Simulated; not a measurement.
# C4Ag2Rb2, r2SCAN: a self-consistent calculation at fixed positions

Program: an electronic-structure code (development build), plane waves with its own PAW datasets. The cell is a known structure type with other elements put in, at an estimated volume. It was generated, and needn't be a real material.

## Input

Lengths are in Å, energies in eV and positions fractional. Keys for the starting density, mixing and convergence are left out.

```yaml
crystal:
  lattice:
    - [3.918213, 0.0, 0.0]
    - [0.0, 3.918213, 0.0]
    - [0.0, 0.0, 9.626517]
  atoms:
    - { symbol: C, position: [0.75, 0.25, 0.0] }
    - { symbol: C, position: [0.25, 0.75, 0.0] }
    - { symbol: Ag, position: [0.75, 0.25, 0.5] }
    - { symbol: Ag, position: [0.25, 0.75, 0.5] }
    - { symbol: C, position: [0.25, 0.25, 0.67363] }
    - { symbol: C, position: [0.75, 0.75, 0.32637] }
    - { symbol: Rb, position: [0.25, 0.25, 0.23788] }
    - { symbol: Rb, position: [0.75, 0.75, 0.76212] }
kpoints:
  mp_grid: { grid: [5, 5, 2], shift: [0.5, 0.5, 0.0] }
magnetization:
  spin_polarized: false
scf:
  occupations: { method: gaussian, width: 0.0599 }
  lower_state_search: "off"
hamiltonian:
  pseudopotentials: { kind: paw }
  xc: r2scan
basis:
  ecutwfc: 500
```

## Result

- Free energy: -22747.5932 eV per cell, -2843.4491 eV per atom (its zero depends on the PAW datasets)
- Energy extrapolated to zero smearing: -22747.5811 eV per cell
- Valence electrons: 72
- k-points at the start of the run: 12
- Spin: not polarised

Electrons near each atom are the smooth valence density's integral over a sphere (radii in Å: C 1.06, Ag 1.40, Rb 1.40). The spheres may overlap, only waves up to 11 Å⁻¹ are summed, and the values aren't ionic charges.

| Atom | Electrons |
|---|---|
| C 1 | 2.94 |
| C 2 | 2.94 |
| Ag 3 | 18.11 |
| Ag 4 | 18.11 |
| C 5 | 3.19 |
| C 6 | 3.19 |
| Rb 7 | 7.58 |
| Rb 8 | 7.58 |

Long-wave Fourier components of the smooth valence density, as its integral over the cell times exp(-iG·r), in electrons:

| h k l | d, Å | Re | Im |
|---|---|---|---|
| 0 0 1 | 9.627 | -31.0 | 0.00 |
| 0 0 2 | 4.813 | 21.9 | 0.00 |
| 0 1 1 | 3.629 | -5.43 | 0.00 |
| 0 1 -1 | 3.629 | 5.43 | 0.00 |
| 1 0 1 | 3.629 | -5.43 | 0.00 |
| 1 0 -1 | 3.629 | 5.43 | 0.00 |
| 0 0 3 | 3.209 | -18.9 | 0.00 |
| 0 1 2 | 3.039 | -4.96 | 0.00 |
| 0 1 -2 | 3.039 | 4.96 | 0.00 |
| 1 0 2 | 3.039 | -4.96 | 0.00 |
| 1 0 -2 | 3.039 | 4.96 | 0.00 |
| 1 1 0 | 2.771 | 16.0 | 0.00 |
| 1 -1 0 | 2.771 | -16.0 | 0.00 |
| 1 1 1 | 2.663 | -18.3 | 0.00 |

This state isn't known to be the ground state.
